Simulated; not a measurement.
# Rh4Ti4As4, r2SCAN: a self-consistent calculation at fixed positions

Program: an electronic-structure code (development build), plane waves with its own PAW datasets. The cell is a slab in vacuum. It was generated, and needn't be a real material.

## Input

Lengths are in Å, energies in eV and positions fractional. Keys for the starting density, mixing and convergence are left out.

```yaml
crystal:
  lattice:
    - [6.539488, 0.0, 0.0]
    - [0.224607, 3.74789, 0.0]
    - [0.0, 0.0, 22.8685374]
  atoms:
    - { symbol: Rh, position: [0.821774, 0.244156, 0.41563834] }
    - { symbol: Rh, position: [0.595865, 0.812149, 0.56600986] }
    - { symbol: Rh, position: [0.323483, 0.256677, 0.52721795] }
    - { symbol: Rh, position: [0.129736, 0.766495, 0.37238864] }
    - { symbol: Ti, position: [0.909018, 0.322901, 0.60536798] }
    - { symbol: Ti, position: [0.517785, 0.776953, 0.44889973] }
    - { symbol: Ti, position: [0.400035, 0.292956, 0.63695064] }
    - { symbol: Ti, position: [0.994065, 0.801375, 0.48839138] }
    - { symbol: As, position: [0.2258, 0.264757, 0.42963571] }
    - { symbol: As, position: [0.201786, 0.816645, 0.58198383] }
    - { symbol: As, position: [0.710713, 0.287924, 0.50425878] }
    - { symbol: As, position: [0.765652, 0.755289, 0.36304936] }
kpoints:
  mp_grid: { grid: [3, 5, 1], shift: [0.5, 0.0, 0.0] }
magnetization:
  spin_polarized: false
scf:
  occupations: { method: fermi_dirac }
hamiltonian:
  pseudopotentials: { kind: paw }
  xc: r2scan
basis:
  ecutwfc: 500
efield:
  axis: 3
  dipole_correction: true
```

## Result

- Free energy: -55138.8710 eV per cell, -4594.9059 eV per atom (its zero depends on the PAW datasets)
- Energy extrapolated to zero smearing: -55138.6787 eV per cell
- Valence electrons: 176
- k-points at the start of the run: 8
- Spin: not polarised

Electrons near each atom are the smooth valence density's integral over a sphere (radii in Å: Rh 1.40, Ti 1.40, As 1.40). The spheres may overlap, only waves up to 11 Å⁻¹ are summed, and the values aren't ionic charges.

| Atom | Electrons |
|---|---|
| Rh 1 | 17.04 |
| Rh 2 | 16.54 |
| Rh 3 | 16.87 |
| Rh 4 | 16.42 |
| Ti 5 | 10.60 |
| Ti 6 | 11.04 |
| Ti 7 | 10.76 |
| Ti 8 | 10.99 |
| As 9 | 14.69 |
| As 10 | 14.70 |
| As 11 | 15.02 |
| As 12 | 14.60 |

Long-wave Fourier components of the smooth valence density, as its integral over the cell times exp(-iG·r), in electrons:

| h k l | d, Å | Re | Im |
|---|---|---|---|
| 0 0 1 | 22.869 | -149 | -9.24 |
| 0 0 2 | 11.434 | 84.7 | 11.5 |
| 0 0 3 | 7.623 | -15.9 | -4.94 |
| 1 0 0 | 6.528 | 2.29 | -0.90 |
| 1 0 1 | 6.277 | 10.1 | -14.5 |
| 1 0 -1 | 6.277 | -9.53 | 16.2 |
| 0 0 4 | 5.717 | -26.8 | -5.82 |
| 1 0 2 | 5.669 | -20.0 | 21.4 |
| 1 0 -2 | 5.669 | 6.86 | -22.3 |
| 1 0 3 | 4.958 | 22.2 | -17.7 |
| 1 0 -3 | 4.958 | 3.48 | 16.2 |
| 0 0 5 | 4.574 | 34.1 | 13.4 |
| 1 0 4 | 4.301 | -17.2 | 8.90 |
| 1 0 -4 | 4.301 | -13.6 | -3.13 |

This state isn't known to be the ground state.
